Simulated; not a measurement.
# Cs4SSe3Mn2, a composed functional: a self-consistent calculation at fixed positions

Program: an electronic-structure code (development build), plane waves with its own PAW datasets. The cell is a crystal's, with a point defect. It was generated, and needn't be a real material.

## Input

Lengths are in Å, energies in eV and positions fractional. Keys for the starting density, mixing and convergence are left out.

```yaml
crystal:
  lattice:
    - [0.06706, -0.007801, 6.82902]
    - [7.698296, -0.091112, 0.074996]
    - [3.730659, 7.058043, -3.385146]
  atoms:
    - { symbol: Cs, position: [0.143387, 0.194185, 0.286392] }
    - { symbol: Cs, position: [0.844028, 0.812515, 0.707078] }
    - { symbol: Cs, position: [0.323259, 0.480493, 0.706737] }
    - { symbol: Cs, position: [0.656503, 0.517286, 0.286409] }
    - { symbol: S, position: [0.909954, 0.29663, 0.818558] }
    - { symbol: Se, position: [0.121817, 0.700912, 0.215546] }
    - { symbol: Se, position: [0.601778, 0.110688, 0.181241] }
    - { symbol: Se, position: [0.403772, 0.903986, 0.7922] }
    - { symbol: Mn, position: [0.256317, 0.988788, 0.996326] }
    - { symbol: Mn, position: [0.73284, 0.007771, 0.99525] }
kpoints:
  mp_grid: { grid: [3, 3, 3], shift: [0.5, 0.5, 0.5] }
magnetization:
  spin_polarized: false
scf:
  occupations: { method: cold, width: 0.0479 }
  lower_state_search: "off"
hamiltonian:
  pseudopotentials: { kind: paw }
  xc: { exchange: rpw86, correlation: pbe }
basis:
  ecutwfc: 420
```

## Result

- Free energy: -48176.8351 eV per cell, -4817.6835 eV per atom (its zero depends on the PAW datasets)
- Energy extrapolated to zero smearing: -48176.8370 eV per cell
- Valence electrons: 120
- k-points at the start of the run: 14
- Spin: not polarised

Electrons near each atom are the smooth valence density's integral over a sphere (radii in Å: Cs 1.40, S 1.32, Se 1.40, Mn 1.40). The spheres may overlap, only waves up to 11 Å⁻¹ are summed, and the values aren't ionic charges.

| Atom | Electrons |
|---|---|
| Cs 1 | 6.68 |
| Cs 2 | 6.68 |
| Cs 3 | 6.68 |
| Cs 4 | 6.68 |
| S 5 | 5.15 |
| Se 6 | 14.91 |
| Se 7 | 14.97 |
| Se 8 | 14.96 |
| Mn 9 | 13.99 |
| Mn 10 | 14.02 |

Long-wave Fourier components of the smooth valence density, as its integral over the cell times exp(-iG·r), in electrons:

| h k l | d, Å | Re | Im |
|---|---|---|---|
| 0 0 1 | 7.098 | 36.4 | -8.28 |
| 0 1 0 | 6.834 | 36.3 | 8.08 |
| 0 1 1 | 6.699 | 26.7 | 4.74 |
| 1 0 -1 | 6.158 | -10.4 | 7.49 |
| 1 0 0 | 6.149 | -9.61 | -7.14 |
| 1 1 0 | 5.158 | -2.83 | 8.70 |
| 1 -1 -1 | 5.059 | -5.32 | -8.34 |
| 1 1 -1 | 4.207 | -22.3 | 9.64 |
| 1 -1 0 | 4.147 | -28.5 | -3.45 |
| 1 1 1 | 4.138 | 20.7 | -4.45 |
| 1 -1 -2 | 4.092 | 18.2 | -1.56 |
| 0 1 -1 | 4.074 | 37.5 | -5.21 |
| 0 1 2 | 3.989 | 19.2 | -8.96 |
| 1 0 -2 | 3.893 | -1.05 | 7.04 |

This state isn't known to be the ground state.
